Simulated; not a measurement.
# Ge15SnPr8, revPBE: a self-consistent calculation at fixed positions

Program: an electronic-structure code (development build), plane waves with its own PAW datasets. The cell is a crystal's, with a point defect. It was generated, and needn't be a real material.

## Input

Lengths are in Å, energies in eV and positions fractional. Keys for the starting density, mixing and convergence are left out.

```yaml
crystal:
  lattice:
    - [6.541962, 0.122516, -6.74229]
    - [0.048313, 6.727147, -0.074203]
    - [6.676738, -0.025891, 6.877065]
  atoms:
    - { symbol: Ge, position: [0.987199, 0.459424, 0.438856] }
    - { symbol: Ge, position: [0.484668, 0.438076, 0.923513] }
    - { symbol: Ge, position: [0.061133, 0.68191, 0.234389] }
    - { symbol: Sn, position: [0.594771, 0.711949, 0.754881] }
    - { symbol: Ge, position: [0.048017, 0.57907, 0.996015] }
    - { symbol: Ge, position: [0.621618, 0.580308, 0.492981] }
    - { symbol: Ge, position: [0.215374, 0.307099, 0.882867] }
    - { symbol: Ge, position: [0.771563, 0.30904, 0.416393] }
    - { symbol: Ge, position: [0.173316, 0.061082, 0.741838] }
    - { symbol: Ge, position: [0.670574, 0.09689, 0.261737] }
    - { symbol: Ge, position: [0.00834, 0.839976, 0.816746] }
    - { symbol: Ge, position: [0.500483, 0.871847, 0.329304] }
    - { symbol: Ge, position: [0.240859, 0.951603, 0.297056] }
    - { symbol: Ge, position: [0.773174, 0.991058, 0.825319] }
    - { symbol: Ge, position: [0.18745, 0.183937, 0.512459] }
    - { symbol: Ge, position: [0.66751, 0.192376, 0.003042] }
    - { symbol: Pr, position: [0.001225, 0.138013, 0.093729] }
    - { symbol: Pr, position: [0.476063, 0.089057, 0.645237] }
    - { symbol: Pr, position: [0.35485, 0.370882, 0.244249] }
    - { symbol: Pr, position: [0.881943, 0.379148, 0.754327] }
    - { symbol: Pr, position: [0.37961, 0.88523, 0.005614] }
    - { symbol: Pr, position: [0.892615, 0.820023, 0.525924] }
    - { symbol: Pr, position: [0.242563, 0.685362, 0.63967] }
    - { symbol: Pr, position: [0.766362, 0.653961, 0.140452] }
kpoints:
  mp_grid: { grid: [2, 3, 2], shift: [0.5, 0.0, 0.0] }
magnetization:
  spin_polarized: false
scf:
  occupations: { method: fermi_dirac }
  lower_state_search: "off"
hamiltonian:
  pseudopotentials: { kind: paw }
  xc: revpbe
basis:
  ecutwfc: 420
```

## Result

- Free energy: -126049.1324 eV per cell, -5252.0472 eV per atom (its zero depends on the PAW datasets)
- Energy extrapolated to zero smearing: -126047.0903 eV per cell
- Valence electrons: 328
- k-points at the start of the run: 6
- Spin: not polarised

Electrons near each atom are the smooth valence density's integral over a sphere (radii in Å: Ge 1.40, Sn 1.40, Pr 1.40). The spheres may overlap, only waves up to 11 Å⁻¹ are summed, and the values aren't ionic charges.

| Atom | Electrons |
|---|---|
| Ge 1 | 13.15 |
| Ge 2 | 12.91 |
| Ge 3 | 13.07 |
| Sn 4 | 12.46 |
| Ge 5 | 13.08 |
| Ge 6 | 12.94 |
| Ge 7 | 13.16 |
| Ge 8 | 13.21 |
| Ge 9 | 13.53 |
| Ge 10 | 13.16 |
| Ge 11 | 13.24 |
| Ge 12 | 13.00 |
| Ge 13 | 13.00 |
| Ge 14 | 13.14 |
| Ge 15 | 12.97 |
| Ge 16 | 13.03 |
| Pr 17 | 10.42 |
| Pr 18 | 10.44 |
| Pr 19 | 10.35 |
| Pr 20 | 10.41 |
| Pr 21 | 10.38 |
| Pr 22 | 10.51 |
| Pr 23 | 10.44 |
| Pr 24 | 10.39 |

Long-wave Fourier components of the smooth valence density, as the integral over the cell of the density times exp(-iG·r), in electrons:

| h k l | d, Å | Re | Im |
|---|---|---|---|
| 0 0 1 | 9.581 | 2.58 | 7.69 |
| 1 0 0 | 9.388 | 14.4 | 2.02 |
| 1 0 -1 | 6.807 | -5.70 | -9.66 |
| 0 1 0 | 6.725 | 11.9 | -0.82 |
| 1 0 1 | 6.608 | 6.33 | 3.82 |
| 1 1 0 | 5.535 | -13.8 | -6.05 |
| 0 1 -1 | 5.517 | 1.67 | -10.6 |
| 0 1 1 | 5.492 | 1.87 | 0.02 |
| 1 -1 0 | 5.402 | -10.8 | -15.6 |
| 1 1 -1 | 4.838 | 9.08 | 34.0 |
| 0 0 2 | 4.790 | -10.4 | 35.0 |
| 1 1 1 | 4.749 | 15.9 | 43.7 |
| 1 -1 -1 | 4.732 | 8.99 | -31.1 |
| 2 0 0 | 4.694 | -2.12 | -33.4 |

This state isn't known to be the ground state. Spin polarisation was switched off, and a magnetic state may lie much lower.
